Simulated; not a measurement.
# K2SbCl6, r2SCAN: a self-consistent calculation at fixed positions

Program: an electronic-structure code (development build), plane waves with its own PAW datasets. The cell is a known structure type with other elements put in, then strained and with its atoms displaced. It was generated, and needn't be a real material.

## Input

Lengths are in Å, energies in eV and positions fractional. Keys for the starting density, mixing and convergence are left out.

```yaml
crystal:
  lattice:
    - [0.022822, 5.156341, 5.211781]
    - [5.164309, 0.035838, 5.198764]
    - [5.142436, 5.121452, 0.057711]
  atoms:
    - { symbol: K, position: [0.248974, 0.245986, 0.252152] }
    - { symbol: K, position: [0.744117, 0.753913, 0.745809] }
    - { symbol: Sb, position: [0.003493, 0.000176, 0.996759] }
    - { symbol: Cl, position: [0.760372, 0.246375, 0.23475] }
    - { symbol: Cl, position: [0.236934, 0.758117, 0.245819] }
    - { symbol: Cl, position: [0.23724, 0.754707, 0.76259] }
    - { symbol: Cl, position: [0.760693, 0.238237, 0.760229] }
    - { symbol: Cl, position: [0.239962, 0.234621, 0.757869] }
    - { symbol: Cl, position: [0.76041, 0.761972, 0.238207] }
kpoints:
  mp_grid: { grid: [3, 3, 3], shift: [0.0, 0.5, 0.0] }
magnetization:
  spin_polarized: false
scf:
  occupations: { method: fermi_dirac, width: 0.0149 }
  lower_state_search: "off"
hamiltonian:
  pseudopotentials: { kind: paw }
  xc: r2scan
basis:
  ecutwfc: 500
```

## Result

- Free energy: -16098.8384 eV per cell, -1788.7598 eV per atom (its zero depends on the PAW datasets)
- Energy extrapolated to zero smearing: -16098.8364 eV per cell
- Valence electrons: 75
- k-points at the start of the run: 14
- Spin: not polarised

Electrons near each atom are the smooth valence density's integral over a sphere (radii in Å: K 1.40, Sb 1.40, Cl 1.28). The spheres may overlap, only waves up to 11 Å⁻¹ are summed, and the values aren't ionic charges.

| Atom | Electrons |
|---|---|
| K 1 | 7.77 |
| K 2 | 7.77 |
| Sb 3 | 13.06 |
| Cl 4 | 6.22 |
| Cl 5 | 6.22 |
| Cl 6 | 6.22 |
| Cl 7 | 6.23 |
| Cl 8 | 6.23 |
| Cl 9 | 6.22 |

Long-wave Fourier components of the smooth valence density, as its integral over the cell times exp(-iG·r), in electrons:

| h k l | d, Å | Re | Im |
|---|---|---|---|
| 1 1 1 | 5.987 | 14.9 | 0.01 |
| 1 0 0 | 5.952 | 14.8 | -0.24 |
| 0 1 0 | 5.932 | 14.9 | 0.02 |
| 0 0 1 | 5.899 | 14.5 | 0.23 |
| 1 1 0 | 5.176 | 9.29 | -0.43 |
| 0 1 1 | 5.142 | 9.19 | 0.25 |
| 1 0 1 | 5.121 | 9.21 | 0.02 |
| 2 1 1 | 3.666 | 12.9 | 0.27 |
| 1 2 1 | 3.664 | 12.9 | 0.03 |
| 1 0 -1 | 3.632 | 12.9 | 0.11 |
| 1 1 2 | 3.628 | 12.8 | 0.86 |
| 1 -1 0 | 3.628 | 12.8 | -0.12 |
| 0 1 -1 | 3.615 | 12.8 | -0.64 |
| 2 2 1 | 3.136 | 7.72 | -0.28 |

This state isn't known to be the ground state.
